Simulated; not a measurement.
# FeLi2F2, HSE06: a self-consistent calculation at fixed positions

Program: an electronic-structure code (development build), plane waves with its own PAW datasets. The cell is a known structure type with other elements put in, then strained and with its atoms displaced. It was generated, and needn't be a real material.

## Input

Lengths are in Å, energies in eV and positions fractional. Keys for the starting density, mixing and convergence are left out.

```yaml
crystal:
  lattice:
    - [0.041417, 3.055237, 0.053609]
    - [3.765761, 0.052067, -0.004132]
    - [1.908756, 1.469374, -4.673078]
  atoms:
    - { symbol: Fe, position: [0.065051, 0.936439, 0.999178], spin: 4.0 }
    - { symbol: Li, position: [0.243982, 0.25655, 0.452474] }
    - { symbol: Li, position: [0.718115, 0.699265, 0.544431] }
    - { symbol: F, position: [0.650029, 0.176408, 0.704462] }
    - { symbol: F, position: [0.356739, 0.833963, 0.332097] }
kpoints:
  mp_grid: { grid: [4, 3, 2], shift: [0, 0, 0] }
magnetization:
  spin_polarized: true
scf:
  occupations: { method: fermi_dirac }
hamiltonian:
  pseudopotentials: { kind: paw }
  xc: hse06
basis:
  ecutwfc: 420
```

## Result

The hybrid ran on the mesh above. Its free energy and density were then corrected to a 6×5×4 mesh, by adding the change that a PBE run showed between the two meshes.

- Free energy: -6506.4357 eV per cell, -1301.2871 eV per atom (its zero depends on the PAW datasets)
- Valence electrons: 36
- k-points at the start of the run: 14
- Spin: collinear
- Total spin moment of the cell: about 3.4 μB

Electrons near each atom are the smooth valence density's integral over a sphere (radii in Å: Fe 1.40, Li 1.40, F 0.96). The spheres may overlap, only waves up to 11 Å⁻¹ are summed, and the values aren't ionic charges. The spin moments are the program's own, from other spheres that don't overlap.

| Atom | Electrons | Spin moment, μB |
|---|---|---|
| Fe 1 | 15.35 | 2.94 |
| Li 2 | 3.65 | 0.00 |
| Li 3 | 4.29 | 0.00 |
| F 4 | 6.82 | 0.05 |
| F 5 | 6.82 | 0.04 |

Long-wave Fourier components of the smooth valence density, as its integral over the cell times exp(-iG·r), in electrons:

| h k l | d, Å | Re | Im |
|---|---|---|---|
| 0 0 1 | 4.696 | 4.48 | 0.58 |
| 0 1 1 | 3.498 | 17.9 | 3.72 |
| 0 1 0 | 3.491 | 15.9 | 4.54 |
| 1 0 0 | 2.934 | 3.66 | -4.44 |
| 1 0 1 | 2.873 | 4.41 | -3.80 |
| 0 1 2 | 2.410 | 1.39 | 6.58 |
| 1 1 1 | 2.404 | 3.75 | 2.51 |
| 0 1 -1 | 2.404 | 1.11 | 3.20 |
| 0 0 2 | 2.348 | 6.17 | 1.62 |
| 1 -1 0 | 2.340 | 0.73 | -7.26 |
| 1 0 -1 | 2.225 | 18.4 | -2.85 |
| 1 1 0 | 2.163 | 9.89 | -1.08 |
| 1 0 2 | 2.148 | 18.2 | -5.48 |
| 1 -1 -1 | 2.119 | 5.22 | -6.21 |

This state isn't known to be the ground state. A hybrid can settle in a wrong state on a partly filled d or f shell, so these values are doubtful.
